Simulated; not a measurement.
# Li4Si2Ba2, PBE: a self-consistent calculation at fixed positions

Program: an electronic-structure code (development build), plane waves with its own PAW datasets. The cell is a slab in vacuum. It was generated, and needn't be a real material.

## Input

Lengths are in Å, energies in eV and positions fractional. Keys for the starting density, mixing and convergence are left out.

```yaml
crystal:
  lattice:
    - [6.253037, 0.0, 0.0]
    - [0.052587, 4.848079, 0.0]
    - [0.0, 0.0, 17.461322]
  atoms:
    - { symbol: Li, position: [0.598233, 0.947416, 0.050836] }
    - { symbol: Li, position: [0.556935, 0.999903, 0.236227] }
    - { symbol: Li, position: [0.375486, 0.470326, 0.052515] }
    - { symbol: Li, position: [0.386793, 0.491705, 0.244812] }
    - { symbol: Si, position: [0.287743, 0.006783, 0.14098] }
    - { symbol: Si, position: [0.650006, 0.428418, 0.333516] }
    - { symbol: Ba, position: [0.102264, 0.989955, 0.345055] }
    - { symbol: Ba, position: [0.898887, 0.509022, 0.136447] }
kpoints:
  mp_grid: { grid: [3, 4, 1], shift: [0.0, 0.5, 0.0] }
magnetization:
  spin_polarized: false
scf:
  occupations: { method: fermi_dirac }
  lower_state_search: "off"
hamiltonian:
  pseudopotentials: { kind: paw }
  xc: pbe
basis:
  ecutwfc: 420
```

## Result

- Free energy: -13987.9424 eV per cell, -1748.4928 eV per atom (its zero depends on the PAW datasets)
- Energy extrapolated to zero smearing: -13987.8232 eV per cell
- Valence electrons: 40
- k-points at the start of the run: 6
- Spin: not polarised

Electrons near each atom are the smooth valence density's integral over a sphere (radii in Å: Li 1.40, Si 1.40, Ba 1.40). The spheres may overlap, only waves up to 11 Å⁻¹ are summed, and the values aren't ionic charges.

| Atom | Electrons |
|---|---|
| Li 1 | 2.56 |
| Li 2 | 2.77 |
| Li 3 | 2.48 |
| Li 4 | 2.80 |
| Si 5 | 3.04 |
| Si 6 | 2.90 |
| Ba 7 | 7.30 |
| Ba 8 | 7.35 |

Long-wave Fourier components of the smooth valence density, as the integral over the cell of the density times exp(-iG·r), in electrons:

| h k l | d, Å | Re | Im |
|---|---|---|---|
| 0 0 1 | 17.461 | 7.29 | -29.3 |
| 0 0 2 | 8.731 | -8.10 | -4.92 |
| 1 0 0 | 6.253 | 0.91 | -1.50 |
| 1 0 1 | 5.887 | -4.07 | 0.18 |
| 1 0 -1 | 5.887 | -1.41 | 3.00 |
| 0 0 3 | 5.820 | 3.09 | -5.97 |
| 1 0 2 | 5.083 | 1.94 | 2.45 |
| 1 0 -2 | 5.083 | -3.15 | -0.72 |
| 0 1 0 | 4.848 | 0.09 | -0.38 |
| 0 1 1 | 4.671 | -4.85 | 0.52 |
| 0 1 -1 | 4.671 | -3.78 | 1.10 |
| 0 0 4 | 4.365 | -7.52 | -6.65 |
| 1 0 3 | 4.260 | -0.89 | -6.43 |
| 1 0 -3 | 4.260 | -1.76 | 1.46 |

This state isn't known to be the ground state.
